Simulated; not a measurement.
# Cl6Ti2, PBE0: a self-consistent calculation at fixed positions

Program: an electronic-structure code (development build), plane waves with its own PAW datasets. The cell is strained, with displaced atoms. It was generated, and needn't be a real material.

## Input

Lengths are in Å, energies in eV and positions fractional. Keys for the starting density, mixing and convergence are left out.

```yaml
crystal:
  lattice:
    - [6.293432, 0.034411, -0.012018]
    - [-3.116915, 5.429072, 0.170194]
    - [-0.011156, 0.175977, 5.806096]
  atoms:
    - { symbol: Cl, position: [0.311268, 0.99857, 0.254482] }
    - { symbol: Cl, position: [0.31486, 0.31649, 0.745859] }
    - { symbol: Cl, position: [0.010097, 0.311724, 0.26588] }
    - { symbol: Cl, position: [0.680957, 0.001279, 0.754285] }
    - { symbol: Cl, position: [0.68205, 0.692124, 0.258405] }
    - { symbol: Cl, position: [0.998891, 0.692501, 0.742261] }
    - { symbol: Ti, position: [0.000613, 0.00327, 0.996218] }
    - { symbol: Ti, position: [0.994356, 0.000267, 0.501451] }
kpoints:
  mp_grid: { grid: [2, 2, 2], shift: [0, 0, 0] }
magnetization:
  spin_polarized: false
scf:
  occupations: { method: fermi_dirac }
hamiltonian:
  pseudopotentials: { kind: paw }
  xc: pbe0
basis:
  ecutwfc: 420
```

## Result

The hybrid ran on the mesh above. Its free energy and density were then corrected to a 4×4×3 mesh, by adding the change that a PBE run showed between the two meshes.

- Free energy: -11493.9967 eV per cell, -1436.7496 eV per atom (its zero depends on the PAW datasets)
- Valence electrons: 66
- k-points at the start of the run: 8
- Spin: not polarised

Electrons near each atom are the smooth valence density's integral over a sphere (radii in Å: Cl 1.28, Ti 1.40). The spheres may overlap, only waves up to 11 Å⁻¹ are summed, and the values aren't ionic charges.

| Atom | Electrons |
|---|---|
| Cl 1 | 6.25 |
| Cl 2 | 6.25 |
| Cl 3 | 6.29 |
| Cl 4 | 6.24 |
| Cl 5 | 6.25 |
| Cl 6 | 6.27 |
| Ti 7 | 10.79 |
| Ti 8 | 10.94 |

Long-wave Fourier components of the smooth valence density, as its integral over the cell times exp(-iG·r), in electrons:

| h k l | d, Å | Re | Im |
|---|---|---|---|
| 0 0 1 | 5.798 | -1.34 | 0.40 |
| 1 0 0 | 5.474 | 21.9 | -0.17 |
| 0 1 0 | 5.439 | 22.6 | -0.04 |
| 1 -1 0 | 5.421 | 22.6 | 0.88 |
| 0 1 1 | 4.092 | 0.44 | 0.12 |
| 1 0 1 | 4.034 | -0.95 | 0.04 |
| 1 -1 -1 | 4.029 | -0.62 | -0.18 |
| 1 0 -1 | 3.928 | -0.20 | -0.41 |
| 1 -1 1 | 3.895 | 0.32 | -0.19 |
| 0 1 -1 | 3.852 | 0.32 | -0.24 |
| 1 1 0 | 3.157 | 4.00 | 0.20 |
| 2 -1 0 | 3.147 | 4.55 | 0.34 |
| 1 -2 0 | 3.127 | 3.70 | 0.35 |
| 0 0 2 | 2.899 | -6.40 | 1.11 |

This state isn't known to be the ground state.
